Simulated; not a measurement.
# SnGa2Te4, r2SCAN: a self-consistent calculation at fixed positions

Program: an electronic-structure code (development build), plane waves with its own PAW datasets. The cell is a known structure type with other elements put in, at an estimated volume. It was generated, and needn't be a real material.

## Input

Lengths are in Å, energies in eV and positions fractional. Keys for the starting density, mixing and convergence are left out.

```yaml
crystal:
  lattice:
    - [0.0, 6.04951, 0.0]
    - [6.04951, 0.0, 0.0]
    - [3.024755, 3.024755, -5.862852]
  atoms:
    - { symbol: Sn, position: [0.0, 0.0, 0.0] }
    - { symbol: Ga, position: [0.75, 0.25, 0.5] }
    - { symbol: Ga, position: [0.5, 0.5, 0.0] }
    - { symbol: Te, position: [0.395, 0.405, 0.73] }
    - { symbol: Te, position: [0.595, 0.125, 0.27] }
    - { symbol: Te, position: [0.875, 0.865, 0.73] }
    - { symbol: Te, position: [0.135, 0.605, 0.27] }
kpoints:
  mp_grid: { grid: [4, 4, 3], shift: [0.5, 0.5, 0.5] }
magnetization:
  spin_polarized: false
scf:
  occupations: { method: fermi_dirac, width: 0.0513 }
  lower_state_search: "off"
hamiltonian:
  pseudopotentials: { kind: paw }
  xc: r2scan
basis:
  ecutwfc: 500
```

## Result

- Free energy: -41598.8818 eV per cell, -5942.6974 eV per atom (its zero depends on the PAW datasets)
- Energy extrapolated to zero smearing: -41598.8669 eV per cell
- Valence electrons: 104
- k-points at the start of the run: 24
- Spin: not polarised

Electrons near each atom are the smooth valence density's integral over a sphere (radii in Å: Sn 1.40, Ga 1.40, Te 1.40). The spheres may overlap, only waves up to 11 Å⁻¹ are summed, and the values aren't ionic charges.

| Atom | Electrons |
|---|---|
| Sn 1 | 12.38 |
| Ga 2 | 12.17 |
| Ga 3 | 12.20 |
| Te 4 | 14.25 |
| Te 5 | 14.25 |
| Te 6 | 14.25 |
| Te 7 | 14.25 |

Long-wave Fourier components of the smooth valence density, as its integral over the cell times exp(-iG·r), in electrons:

| h k l | d, Å | Re | Im |
|---|---|---|---|
| 0 0 1 | 5.863 | 4.89 | 0.00 |
| 0 1 0 | 5.376 | -3.18 | -10.0 |
| 0 1 1 | 5.376 | -3.18 | 10.0 |
| 1 0 0 | 5.376 | -3.18 | 10.0 |
| 1 0 1 | 5.376 | -3.18 | -10.0 |
| 1 1 1 | 4.278 | 10.7 | 0.00 |
| 1 -1 0 | 4.278 | 10.7 | 0.00 |
| 1 1 0 | 3.456 | 28.5 | 41.4 |
| 1 1 2 | 3.456 | 28.5 | -41.4 |
| 1 -1 1 | 3.456 | 28.5 | 41.4 |
| 1 -1 -1 | 3.456 | 28.5 | -41.4 |
| 0 1 2 | 3.283 | 2.47 | -10.0 |
| 0 1 -1 | 3.283 | 2.47 | 10.0 |
| 1 0 2 | 3.283 | 2.47 | 10.0 |

This state isn't known to be the ground state.
